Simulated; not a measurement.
# Si2V6, r2SCAN +U: a self-consistent calculation at fixed positions

Program: an electronic-structure code (development build), plane waves with its own PAW datasets. The cell matches entry 1541176 of the Crystallography Open Database, at 1.050 times its volume per atom.

## Input

Lengths are in Å, energies in eV and positions fractional. Keys for the starting density, mixing and convergence are left out.

```yaml
crystal:
  lattice:
    - [4.78252719, 0.0, 0.0]
    - [0.0, 4.78252719, 0.0]
    - [0.0, 0.0, 4.78252719]
  atoms:
    - { symbol: Si, position: [0.0, 0.0, 0.0] }
    - { symbol: Si, position: [0.5, 0.5, 0.5] }
    - { symbol: V, position: [0.25, 0.0, 0.5] }
    - { symbol: V, position: [0.5, 0.75, 0.0] }
    - { symbol: V, position: [0.75, 0.0, 0.5] }
    - { symbol: V, position: [0.5, 0.25, 0.0] }
    - { symbol: V, position: [0.0, 0.5, 0.75] }
    - { symbol: V, position: [0.0, 0.5, 0.25] }
kpoints:
  mp_grid: { grid: [4, 4, 4], shift: [0.5, 0.5, 0.5] }
magnetization:
  spin_polarized: false
scf:
  occupations: { method: fermi_dirac }
  lower_state_search: "off"
hamiltonian:
  pseudopotentials: { kind: paw }
  xc: r2scan
  hubbard:
    projectors: all-electron-ortho-atomic
    sites: [{ species: V, l: d, u: 3.52, j: 0.56 }]
basis:
  ecutwfc: 500
```

## Result

- Free energy: -18763.5780 eV per cell, -2345.4472 eV per atom (its zero depends on the PAW datasets)
- Energy extrapolated to zero smearing: -18763.4085 eV per cell
- Valence electrons: 86
- k-points at the start of the run: 4
- Spin: not polarised

Electrons near each atom are the smooth valence density's integral over a sphere (radii in Å: Si 1.40, V 1.40). The spheres may overlap, only waves up to 11 Å⁻¹ are summed, and the values aren't ionic charges.

| Atom | Electrons |
|---|---|
| Si 1 | 3.70 |
| Si 2 | 3.70 |
| V 3 | 12.44 |
| V 4 | 12.44 |
| V 5 | 12.44 |
| V 6 | 12.44 |
| V 7 | 12.44 |
| V 8 | 12.44 |

Eigenvalues of the Hubbard occupation matrices (for one spin):

- V 3 3d: 0.28 0.35 0.35 0.48 0.52
- V 4 3d: 0.28 0.35 0.35 0.48 0.52
- V 5 3d: 0.28 0.35 0.35 0.48 0.52
- V 6 3d: 0.28 0.35 0.35 0.48 0.52
- V 7 3d: 0.28 0.35 0.35 0.48 0.52
- V 8 3d: 0.28 0.35 0.35 0.48 0.52

Long-wave Fourier components of the smooth valence density, as its integral over the cell times exp(-iG·r), in electrons:

| h k l | d, Å | Re | Im |
|---|---|---|---|
| 0 1 1 | 3.382 | -15.2 | 0.00 |
| 0 1 -1 | 3.382 | -15.2 | 0.00 |
| 1 0 1 | 3.382 | -15.2 | 0.00 |
| 1 0 -1 | 3.382 | -15.2 | 0.00 |
| 1 1 0 | 3.382 | -15.2 | 0.00 |
| 1 -1 0 | 3.382 | -15.2 | 0.00 |
| 0 0 2 | 2.391 | 14.6 | 0.00 |
| 0 2 0 | 2.391 | 14.6 | 0.00 |
| 2 0 0 | 2.391 | 14.6 | 0.00 |
| 0 1 2 | 2.139 | 24.3 | 0.00 |
| 0 1 -2 | 2.139 | 24.3 | 0.00 |
| 0 2 1 | 2.139 | -24.3 | 0.00 |
| 0 2 -1 | 2.139 | -24.3 | 0.00 |
| 1 0 2 | 2.139 | -24.3 | 0.00 |

This state isn't known to be the ground state.
